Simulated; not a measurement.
# Sr2MnO4, PBE +U: a self-consistent calculation at fixed positions

Program: an electronic-structure code (development build), plane waves with its own PAW datasets. The cell is strained, with displaced atoms. It was generated, and needn't be a real material.

## Input

Lengths are in Å, energies in eV and positions fractional. Keys for the starting density, mixing and convergence are left out.

```yaml
crystal:
  lattice:
    - [-0.011565, 3.706404, 1.7e-05]
    - [3.714299, -0.011565, -0.033408]
    - [1.906486, 1.847391, -6.136136]
  atoms:
    - { symbol: Sr, position: [0.355978, 0.346267, 0.271623] }
    - { symbol: Sr, position: [0.638181, 0.67405, 0.692881] }
    - { symbol: Mn, position: [0.005126, 0.984613, 0.993772] }
    - { symbol: O, position: [0.462572, 0.994486, 0.014743] }
    - { symbol: O, position: [0.984609, 0.490143, 0.000754] }
    - { symbol: O, position: [0.151805, 0.150246, 0.679153] }
    - { symbol: O, position: [0.820817, 0.857514, 0.328693] }
kpoints:
  mp_grid: { grid: [5, 5, 3], shift: [0.0, 0.5, 0.0] }
magnetization:
  spin_polarized: true
scf:
  occupations: { method: fermi_dirac }
hamiltonian:
  pseudopotentials: { kind: paw }
  xc: pbe
  hubbard:
    projectors: all-electron-ortho-atomic
    sites: [{ species: Mn, l: d, u_eff: 5.42 }]
basis:
  ecutwfc: 420
```

## Result

- Free energy: -13259.8114 eV per cell, -1894.2588 eV per atom (its zero depends on the PAW datasets)
- Energy extrapolated to zero smearing: -13259.8083 eV per cell
- Valence electrons: 59
- k-points at the start of the run: 38
- Spin: collinear
- Total spin moment of the cell: about 3.0 μB

Electrons near each atom are the smooth valence density's integral over a sphere (radii in Å: Sr 1.40, Mn 1.40, O 0.95). The spheres may overlap, only waves up to 11 Å⁻¹ are summed, and the values aren't ionic charges. The spin moments are the program's own, from other spheres that don't overlap.

| Atom | Electrons | Spin moment, μB |
|---|---|---|
| Sr 1 | 8.27 | 0.00 |
| Sr 2 | 8.25 | 0.00 |
| Mn 3 | 16.04 | 2.58 |
| O 4 | 5.85 | -0.01 |
| O 5 | 5.82 | -0.02 |
| O 6 | 5.68 | -0.06 |
| O 7 | 5.68 | -0.08 |

Eigenvalues of the Hubbard occupation matrices (spin up; spin down):

- Mn 3 3d: 0.50 0.59 0.99 0.99 1.00; 0.12 0.13 0.14 0.29 0.30

Long-wave Fourier components of the smooth valence density, as its integral over the cell times exp(-iG·r), in electrons:

| h k l | d, Å | Re | Im |
|---|---|---|---|
| 0 0 1 | 6.119 | 15.6 | -0.37 |
| 0 1 1 | 3.572 | 7.39 | 0.34 |
| 1 0 1 | 3.547 | 9.84 | -0.72 |
| 1 0 0 | 3.547 | 9.12 | -0.74 |
| 0 1 0 | 3.536 | 11.3 | 1.17 |
| 0 0 2 | 3.059 | 5.54 | -1.65 |
| 0 1 2 | 2.771 | 8.05 | 2.62 |
| 1 0 2 | 2.743 | 8.54 | 2.13 |
| 1 0 -1 | 2.743 | 8.82 | -3.30 |
| 0 1 -1 | 2.722 | 8.92 | -0.58 |
| 1 -1 0 | 2.632 | 17.0 | -0.66 |
| 1 1 1 | 2.615 | 17.1 | 0.41 |
| 1 -1 -1 | 2.429 | -3.82 | -3.32 |
| 1 1 2 | 2.416 | -3.94 | 0.12 |

This state isn't known to be the ground state.
